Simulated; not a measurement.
# Te5HfSe, a composed functional: a self-consistent calculation at fixed positions

Program: an electronic-structure code (development build), plane waves with its own PAW datasets. The cell is a crystal's, with a point defect. It was generated, and needn't be a real material.

## Input

Lengths are in Å, energies in eV and positions fractional. Keys for the starting density, mixing and convergence are left out.

```yaml
crystal:
  lattice:
    - [6.668125, -0.000182, -0.010844]
    - [-3.33422, 5.801557, -0.015836]
    - [-0.008798, -0.019915, 5.373114]
  atoms:
    - { symbol: Te, position: [0.35544, 0.678758, 0.007202] }
    - { symbol: Te, position: [0.68533, 0.363806, 0.019089] }
    - { symbol: Te, position: [0.513824, 0.030917, 0.492471] }
    - { symbol: Te, position: [0.483345, 0.471973, 0.426971] }
    - { symbol: Te, position: [0.009871, 0.500148, 0.506882] }
    - { symbol: Hf, position: [0.992317, 0.024318, 0.027795] }
    - { symbol: Se, position: [0.988042, 0.118511, 0.572314] }
kpoints:
  mp_grid: { grid: [3, 3, 4], shift: [0.0, 0.0, 0.0] }
magnetization:
  spin_polarized: false
scf:
  occupations: { method: tetrahedron }
  lower_state_search: "off"
hamiltonian:
  pseudopotentials: { kind: paw }
  xc: { exchange: { slater: 0.19, rpw86: 0.81 }, correlation: vwn5 }
basis:
  ecutwfc: 420
```

## Result

- Free energy: -56514.4540 eV per cell, -8073.4934 eV per atom (its zero depends on the PAW datasets)
- Valence electrons: 122
- k-points at the start of the run: 19
- Spin: not polarised

Electrons near each atom are the smooth valence density's integral over a sphere (radii in Å: Te 1.40, Hf 1.40, Se 1.40). The spheres may overlap, only waves up to 11 Å⁻¹ are summed, and the values aren't ionic charges.

| Atom | Electrons |
|---|---|
| Te 1 | 14.01 |
| Te 2 | 14.05 |
| Te 3 | 14.05 |
| Te 4 | 14.09 |
| Te 5 | 14.12 |
| Hf 6 | 23.69 |
| Se 7 | 15.22 |

Long-wave Fourier components of the smooth valence density, as its integral over the cell times exp(-iG·r), in electrons:

| h k l | d, Å | Re | Im |
|---|---|---|---|
| 0 1 0 | 5.801 | 4.60 | -16.1 |
| 1 -1 0 | 5.782 | 6.57 | 13.3 |
| 1 0 0 | 5.781 | 9.66 | 2.83 |
| 0 0 1 | 5.373 | -2.41 | -5.72 |
| 0 1 -1 | 3.957 | 7.33 | 4.59 |
| 1 0 -1 | 3.949 | 6.95 | -6.68 |
| 1 -1 1 | 3.937 | 9.45 | -6.70 |
| 1 -1 -1 | 3.934 | 18.6 | 0.69 |
| 0 1 1 | 3.928 | 10.6 | 16.1 |
| 1 0 1 | 3.923 | 7.18 | 11.3 |
| 1 -2 0 | 3.346 | 28.0 | 19.8 |
| 1 1 0 | 3.345 | 36.9 | -8.14 |
| 2 -1 0 | 3.334 | 35.1 | 12.3 |
| 0 2 0 | 2.901 | 36.2 | -14.3 |

This state isn't known to be the ground state.
